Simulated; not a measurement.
# Ni4Si4Ca2, PBE: a self-consistent calculation at fixed positions

Program: an electronic-structure code (development build), plane waves with its own PAW datasets. The cell is strained, with displaced atoms. It was generated, and needn't be a real material.

## Input

Lengths are in Å, energies in eV and positions fractional. Keys for the starting density, mixing and convergence are left out.

```yaml
crystal:
  lattice:
    - [-2.01326, 5.882877, 4.801377]
    - [4.105474, -0.006139, 0.040139]
    - [2.000981, 1.943053, -4.784294]
  atoms:
    - { symbol: Ni, position: [0.116223, 0.763173, 0.624542] }
    - { symbol: Ni, position: [0.622971, 0.747614, 0.146441] }
    - { symbol: Ni, position: [0.359221, 0.249203, 0.838664] }
    - { symbol: Ni, position: [0.866737, 0.239834, 0.382581] }
    - { symbol: Si, position: [0.188808, 0.375741, 0.429452] }
    - { symbol: Si, position: [0.690646, 0.358221, 0.936926] }
    - { symbol: Si, position: [0.32905, 0.624654, 0.061275] }
    - { symbol: Si, position: [0.817579, 0.629098, 0.557642] }
    - { symbol: Ca, position: [0.984951, 0.969922, 0.032426] }
    - { symbol: Ca, position: [0.501509, 0.95513, 0.498325] }
kpoints:
  mp_grid: { grid: [3, 5, 4], shift: [0.0, 0.5, 0.5] }
magnetization:
  spin_polarized: false
scf:
  occupations: { method: fermi_dirac }
  lower_state_search: "off"
hamiltonian:
  pseudopotentials: { kind: paw }
  xc: pbe
basis:
  ecutwfc: 420
```

## Result

- Free energy: -29541.5998 eV per cell, -2954.1600 eV per atom (its zero depends on the PAW datasets)
- Energy extrapolated to zero smearing: -29541.4998 eV per cell
- Valence electrons: 108
- k-points at the start of the run: 30
- Spin: not polarised

Electrons near each atom are the smooth valence density's integral over a sphere (radii in Å: Ni 1.38, Si 1.40, Ca 1.40). The spheres may overlap, only waves up to 11 Å⁻¹ are summed, and the values aren't ionic charges.

| Atom | Electrons |
|---|---|
| Ni 1 | 17.90 |
| Ni 2 | 18.02 |
| Ni 3 | 17.92 |
| Ni 4 | 17.93 |
| Si 5 | 3.73 |
| Si 6 | 3.57 |
| Si 7 | 3.70 |
| Si 8 | 3.85 |
| Ca 9 | 8.58 |
| Ca 10 | 8.57 |

Long-wave Fourier components of the smooth valence density, as its integral over the cell times exp(-iG·r), in electrons:

| h k l | d, Å | Re | Im |
|---|---|---|---|
| 1 0 0 | 7.260 | 0.89 | 1.04 |
| 0 0 1 | 4.949 | -5.23 | -0.44 |
| 1 0 -1 | 4.808 | -48.9 | -0.61 |
| 0 1 0 | 3.803 | 10.1 | 3.05 |
| 1 -1 -1 | 3.748 | 2.41 | -0.96 |
| 2 0 0 | 3.630 | 6.02 | 1.20 |
| 1 0 1 | 3.619 | 13.9 | 0.05 |
| 1 -1 0 | 3.587 | 2.86 | 1.21 |
| 0 1 1 | 3.555 | 2.72 | 0.07 |
| 2 0 -1 | 3.458 | 2.08 | 1.61 |
| 1 1 0 | 3.186 | 0.69 | -0.30 |
| 2 -1 -1 | 3.144 | 0.82 | 4.31 |
| 2 -1 0 | 2.837 | -38.5 | -7.79 |
| 1 1 1 | 2.828 | -38.1 | -1.60 |

This state isn't known to be the ground state.
